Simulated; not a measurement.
# La4As3OsTe4, r2SCAN: a self-consistent calculation at fixed positions

Program: an electronic-structure code (development build), plane waves with its own PAW datasets. The cell is a crystal's, with a point defect. It was generated, and needn't be a real material.

## Input

Lengths are in Å, energies in eV and positions fractional. Keys for the starting density, mixing and convergence are left out.

```yaml
crystal:
  lattice:
    - [7.993845, 0.080496, 0.367848]
    - [0.042861, 4.307566, -0.068779]
    - [0.483483, -0.169775, 10.316023]
  atoms:
    - { symbol: La, position: [0.228965, 0.251226, 0.347738] }
    - { symbol: La, position: [0.299015, 0.732481, 0.832283] }
    - { symbol: La, position: [0.705464, 0.24696, 0.164784] }
    - { symbol: La, position: [0.771142, 0.727276, 0.656465] }
    - { symbol: As, position: [0.082569, 0.246853, 0.038385] }
    - { symbol: Os, position: [0.401651, 0.730948, 0.542995] }
    - { symbol: As, position: [0.590134, 0.273265, 0.453683] }
    - { symbol: As, position: [0.90603, 0.763173, 0.943049] }
    - { symbol: Te, position: [0.093805, 0.256087, 0.648453] }
    - { symbol: Te, position: [0.402337, 0.699796, 0.145889] }
    - { symbol: Te, position: [0.582359, 0.221749, 0.840146] }
    - { symbol: Te, position: [0.915758, 0.75289, 0.349802] }
kpoints:
  mp_grid: { grid: [3, 4, 2], shift: [0.5, 0.0, 0.0] }
magnetization:
  spin_polarized: false
scf:
  occupations: { method: gaussian, width: 0.178 }
  lower_state_search: "off"
hamiltonian:
  pseudopotentials: { kind: paw }
  xc: r2scan
basis:
  ecutwfc: 500
```

## Result

- Free energy: -79042.3898 eV per cell, -6586.8658 eV per atom (its zero depends on the PAW datasets)
- Energy extrapolated to zero smearing: -79042.3427 eV per cell
- Valence electrons: 169
- k-points at the start of the run: 14
- Spin: not polarised

Electrons near each atom are the smooth valence density's integral over a sphere (radii in Å: La 1.40, As 1.40, Os 1.40, Te 1.40). The spheres may overlap, only waves up to 11 Å⁻¹ are summed, and the values aren't ionic charges.

| Atom | Electrons |
|---|---|
| La 1 | 8.16 |
| La 2 | 8.19 |
| La 3 | 8.12 |
| La 4 | 8.16 |
| As 5 | 13.83 |
| Os 6 | 14.58 |
| As 7 | 14.02 |
| As 8 | 13.86 |
| Te 9 | 14.18 |
| Te 10 | 14.26 |
| Te 11 | 14.28 |
| Te 12 | 14.20 |

Long-wave Fourier components of the smooth valence density, as its integral over the cell times exp(-iG·r), in electrons:

| h k l | d, Å | Re | Im |
|---|---|---|---|
| 0 0 1 | 10.279 | -2.79 | 2.40 |
| 1 0 0 | 7.966 | -2.79 | -2.00 |
| 1 0 1 | 6.601 | 12.7 | 0.51 |
| 1 0 -1 | 6.030 | 12.8 | 1.46 |
| 0 0 2 | 5.139 | 13.6 | 2.08 |
| 1 0 2 | 4.514 | -14.3 | -0.13 |
| 0 1 0 | 4.305 | -5.41 | -0.47 |
| 1 0 -2 | 4.146 | 18.6 | -2.83 |
| 0 1 -1 | 4.020 | -0.62 | -2.76 |
| 2 0 0 | 3.983 | 18.3 | 1.60 |
| 0 1 1 | 3.924 | 7.59 | 3.59 |
| 2 0 1 | 3.837 | 16.0 | 2.57 |
| 1 1 0 | 3.823 | 4.28 | 4.82 |
| 1 -1 0 | 3.752 | 4.73 | 2.37 |

This state isn't known to be the ground state.
